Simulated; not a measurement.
# Sr2As2Mn2F2, PBE: a self-consistent calculation at fixed positions

Program: an electronic-structure code (development build), plane waves with its own PAW datasets. The cell is a known structure type with other elements put in, then strained and with its atoms displaced. It was generated, and needn't be a real material.

## Input

Lengths are in Å, energies in eV and positions fractional. Keys for the starting density, mixing and convergence are left out.

```yaml
crystal:
  lattice:
    - [4.021047, -0.026913, 0.068998]
    - [-0.026913, 4.085149, 0.006298]
    - [0.152042, 0.013877, 8.957296]
  symmetry: { detect: false, time_reversal: true }
  atoms:
    - { symbol: Sr, position: [0.529758, 0.985013, 0.341848] }
    - { symbol: Sr, position: [0.021444, 0.503038, 0.638394] }
    - { symbol: As, position: [0.025602, 0.491105, 0.16655] }
    - { symbol: As, position: [0.458162, 0.005777, 0.840448] }
    - { symbol: Mn, position: [0.036483, 0.97683, 0.983767], spin: 4.5 }
    - { symbol: Mn, position: [0.491115, 0.501125, 0.006564], spin: 4.5 }
    - { symbol: F, position: [0.516555, 0.454652, 0.484886] }
    - { symbol: F, position: [0.99867, 0.954467, 0.49996] }
kpoints:
  mp_grid: { grid: [5, 5, 2], shift: [0.0, 0.5, 0.5] }
magnetization:
  spin_polarized: true
  magnetic_field: 4.32
scf:
  occupations: { method: fermi_dirac }
  lower_state_search: standard
hamiltonian:
  pseudopotentials: { kind: paw }
  xc: pbe
basis:
  ecutwfc: 420
```

## Result

- Free energy: -26223.5242 eV per cell, -3277.9405 eV per atom (its zero depends on the PAW datasets)
- Energy extrapolated to zero smearing: -26223.5074 eV per cell
- Valence electrons: 94
- k-points at the start of the run: 25
- Spin: collinear
- Total spin moment of the cell: about 0.1 μB

Electrons near each atom are the smooth valence density's integral over a sphere (radii in Å: Sr 1.40, As 1.40, Mn 1.40, F 0.96). The spheres may overlap, only waves up to 11 Å⁻¹ are summed, and the values aren't ionic charges. The spin moments are the program's own, from other spheres that don't overlap.

| Atom | Electrons | Spin moment, μB |
|---|---|---|
| Sr 1 | 8.11 | 0.00 |
| Sr 2 | 8.12 | 0.00 |
| As 3 | 14.31 | -0.01 |
| As 4 | 14.52 | 0.00 |
| Mn 5 | 14.65 | -2.90 |
| Mn 6 | 14.46 | 3.15 |
| F 7 | 6.75 | 0.00 |
| F 8 | 6.75 | 0.00 |

Long-wave Fourier components of the smooth valence density, as its integral over the cell times exp(-iG·r), in electrons:

| h k l | d, Å | Re | Im |
|---|---|---|---|
| 0 0 1 | 8.953 | 19.1 | -0.78 |
| 0 0 2 | 4.477 | 22.0 | 2.74 |
| 0 1 0 | 4.085 | -0.13 | 1.46 |
| 1 0 0 | 4.019 | 0.05 | -7.41 |
| 0 1 1 | 3.721 | 0.69 | 13.4 |
| 1 0 1 | 3.714 | 1.45 | -14.4 |
| 0 1 -1 | 3.712 | 0.99 | -11.7 |
| 1 0 -1 | 3.621 | -3.94 | 1.20 |
| 1 0 2 | 3.043 | -0.18 | -25.3 |
| 0 1 2 | 3.023 | -1.00 | 30.7 |
| 0 1 -2 | 3.012 | -0.02 | -26.9 |
| 0 0 3 | 2.984 | -2.15 | 3.23 |
| 1 0 -2 | 2.941 | -0.04 | 23.2 |
| 1 -1 0 | 2.884 | 2.00 | -5.68 |

This state isn't known to be the ground state.
